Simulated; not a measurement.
# Li4Te2O6, PBE: a self-consistent calculation at fixed positions

Program: an electronic-structure code (development build), plane waves with its own PAW datasets. The cell is a slab in vacuum. It was generated, and needn't be a real material.

## Input

Lengths are in Å, energies in eV and positions fractional. Keys for the starting density, mixing and convergence are left out.

```yaml
crystal:
  lattice:
    - [13.928055, 0.0, 0.0]
    - [0.192845, -5.26982, 0.0]
    - [0.0, 0.0, 12.333139]
  atoms:
    - { symbol: Li, position: [0.096942, 0.039639, 0.300882] }
    - { symbol: Li, position: [0.947005, 0.77534, 0.078706] }
    - { symbol: Li, position: [0.970311, 0.722384, 0.327661] }
    - { symbol: Li, position: [0.083279, 0.536381, 0.18201] }
    - { symbol: Te, position: [0.16706, 0.052959, 0.042816] }
    - { symbol: Te, position: [0.865558, 0.254316, 0.216676] }
    - { symbol: O, position: [0.090329, 0.783226, 0.069105] }
    - { symbol: O, position: [0.953008, 0.056549, 0.301202] }
    - { symbol: O, position: [0.942206, 0.517166, 0.191676] }
    - { symbol: O, position: [0.117231, 0.688008, 0.326448] }
    - { symbol: O, position: [0.152093, 0.21728, 0.184425] }
    - { symbol: O, position: [0.877334, 0.082594, 0.078017] }
kpoints:
  mp_grid: { grid: [1, 4, 2], shift: [0.0, 0.0, 0.5] }
magnetization:
  spin_polarized: false
scf:
  occupations: { method: fermi_dirac }
  lower_state_search: "off"
hamiltonian:
  pseudopotentials: { kind: paw }
  xc: pbe
basis:
  ecutwfc: 420
```

## Result

- Free energy: -18182.2189 eV per cell, -1515.1849 eV per atom (its zero depends on the PAW datasets)
- Energy extrapolated to zero smearing: -18182.0419 eV per cell
- Valence electrons: 80
- k-points at the start of the run: 4
- Spin: not polarised

Electrons near each atom are the smooth valence density's integral over a sphere (radii in Å: Li 1.40, Te 1.40, O 0.95). The spheres may overlap, only waves up to 11 Å⁻¹ are summed, and the values aren't ionic charges.

| Atom | Electrons |
|---|---|
| Li 1 | 3.43 |
| Li 2 | 3.38 |
| Li 3 | 3.42 |
| Li 4 | 3.69 |
| Te 5 | 14.39 |
| Te 6 | 14.82 |
| O 7 | 5.70 |
| O 8 | 5.72 |
| O 9 | 5.81 |
| O 10 | 5.42 |
| O 11 | 5.60 |
| O 12 | 5.62 |

Long-wave Fourier components of the smooth valence density, as its integral over the cell times exp(-iG·r), in electrons:

| h k l | d, Å | Re | Im |
|---|---|---|---|
| 1 0 0 | 13.919 | 56.8 | -7.55 |
| 0 0 1 | 12.333 | 29.8 | -55.5 |
| 1 0 1 | 9.231 | 19.8 | -49.5 |
| 1 0 -1 | 9.231 | 16.6 | 32.7 |
| 2 0 0 | 6.959 | 8.26 | -3.98 |
| 0 0 2 | 6.167 | -13.6 | -21.9 |
| 2 0 1 | 6.061 | -0.24 | -16.2 |
| 2 0 -1 | 6.061 | -9.02 | 3.51 |
| 1 0 2 | 5.638 | -13.5 | -27.4 |
| 1 0 -2 | 5.638 | -12.5 | -0.31 |
| 0 1 0 | 5.270 | 16.5 | -11.4 |
| 1 1 0 | 4.989 | 17.9 | -11.7 |
| 1 -1 0 | 4.870 | -0.06 | -3.55 |
| 0 1 1 | 4.846 | 2.47 | -10.9 |

This state isn't known to be the ground state.
